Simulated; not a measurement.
# Ru2, a composed functional: a self-consistent calculation at fixed positions

Program: an electronic-structure code (development build), plane waves with its own PAW datasets. The system is an isolated atom, molecule or cluster in a periodic box.

## Input

Lengths are in Å, energies in eV and positions fractional. Keys for the starting density, mixing and convergence are left out.

```yaml
crystal:
  lattice:
    - [14.318521, 0.0, 0.0]
    - [0.0, 10.296411, 0.0]
    - [0.0, 0.0, 12.112958]
  atoms:
    - { symbol: Ru, position: [0.941107, 0.862086, 0.963654] }
    - { symbol: Ru, position: [0.11684, 0.920832, 0.903647] }
kpoints:
  mp_grid: { grid: [1, 1, 1], shift: [0.0, 0.0, 0.0] }
magnetization:
  spin_polarized: false
scf:
  occupations: { method: cold, width: 0.0211 }
  lower_state_search: "off"
hamiltonian:
  pseudopotentials: { kind: paw }
  xc: { exchange: { rpbe: 0.73, rpw86: 0.27 }, correlation: lda }
basis:
  ecutwfc: 420
```

## Result

- Free energy: -11879.8389 eV per cell, -5939.9194 eV per atom (its zero depends on the PAW datasets)
- Energy extrapolated to zero smearing: -11879.8347 eV per cell
- Valence electrons: 32
- k-points at the start of the run: 1
- Spin: not polarised

Electrons near each atom are the smooth valence density's integral over a sphere (radii in Å: Ru 1.40). The spheres may overlap, only waves up to 11 Å⁻¹ are summed, and the values aren't ionic charges.

| Atom | Electrons |
|---|---|
| Ru 1 | 14.51 |
| Ru 2 | 14.51 |

Long-wave Fourier components of the smooth valence density, as its integral over the cell times exp(-iG·r), in electrons:

| h k l | d, Å | Re | Im |
|---|---|---|---|
| 1 0 0 | 14.319 | 26.2 | -4.82 |
| 0 0 1 | 12.113 | 27.7 | 12.3 |
| 0 1 0 | 10.296 | 23.2 | 18.8 |
| 1 0 1 | 9.248 | 27.3 | 6.53 |
| 1 0 -1 | 9.248 | 18.5 | -12.6 |
| 1 1 0 | 8.360 | 19.4 | 10.6 |
| 1 -1 0 | 8.360 | 17.9 | -21.0 |
| 0 1 1 | 7.845 | 13.3 | 26.1 |
| 0 1 -1 | 7.845 | 26.4 | 7.15 |
| 2 0 0 | 7.159 | 12.4 | -4.74 |
| 1 1 1 | 6.880 | 14.9 | 19.4 |
| 1 1 -1 | 6.880 | 17.4 | 1.45 |
| 1 -1 1 | 6.880 | 25.3 | -12.1 |
| 1 -1 -1 | 6.880 | 6.96 | -23.3 |

A later search on this cell and these settings reached a state 2.3 meV per atom lower, so the state above isn't the ground state.
